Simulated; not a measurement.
# BrNa, HSE06: a self-consistent calculation at fixed positions

Program: an electronic-structure code (development build), plane waves with its own PAW datasets. The cell is strained, with displaced atoms. It was generated, and needn't be a real material.

## Input

Lengths are in Å, energies in eV and positions fractional. Keys for the starting density, mixing and convergence are left out.

```yaml
crystal:
  lattice:
    - [0.041112, 3.002541, 2.98956]
    - [3.043331, 0.032075, 2.998597]
    - [3.025751, 2.993998, 0.049655]
  atoms:
    - { symbol: Br, position: [0.000798, 0.960068, 0.066875] }
    - { symbol: Na, position: [0.507366, 0.521037, 0.4992] }
kpoints:
  mp_grid: { grid: [3, 3, 3], shift: [0, 0, 0] }
magnetization:
  spin_polarized: false
scf:
  occupations: { method: gaussian, width: 0.03 }
hamiltonian:
  pseudopotentials: { kind: paw }
  xc: hse06
basis:
  ecutwfc: 420
```

## Result

The hybrid ran on the mesh above. Its free energy and density were then corrected to a 5×5×5 mesh, by adding the change that a PBE run showed between the two meshes.

- Free energy: -4274.8977 eV per cell, -2137.4488 eV per atom (its zero depends on the PAW datasets)
- Valence electrons: 16
- k-points at the start of the run: 14
- Spin: not polarised

Electrons near each atom are the smooth valence density's integral over a sphere (radii in Å: Br 1.40, Na 1.40). The spheres may overlap, only waves up to 11 Å⁻¹ are summed, and the values aren't ionic charges.

| Atom | Electrons |
|---|---|
| Br 1 | 6.15 |
| Na 2 | 8.24 |

Long-wave Fourier components of the smooth valence density, as the integral over the cell of the density times exp(-iG·r), in electrons:

| h k l | d, Å | Re | Im |
|---|---|---|---|
| 1 1 1 | 3.498 | -3.24 | 0.56 |
| 0 1 0 | 3.448 | -3.40 | 1.85 |
| 1 0 0 | 3.435 | -3.35 | 0.31 |
| 0 0 1 | 3.421 | -3.69 | -1.53 |
| 0 1 1 | 3.014 | 9.49 | -1.34 |
| 1 0 1 | 2.982 | 9.23 | -1.45 |
| 1 1 0 | 2.969 | 9.26 | -0.49 |
| 1 2 1 | 2.136 | 6.36 | -1.61 |
| 1 1 2 | 2.128 | 6.34 | -1.50 |
| 2 1 1 | 2.118 | 6.40 | -1.39 |
| 1 -1 0 | 2.112 | 6.48 | 0.23 |
| 1 0 -1 | 2.095 | 6.38 | 0.09 |
| 0 1 -1 | 2.090 | 6.18 | -0.18 |
| 1 2 2 | 1.829 | -4.41 | 1.35 |

This state isn't known to be the ground state.
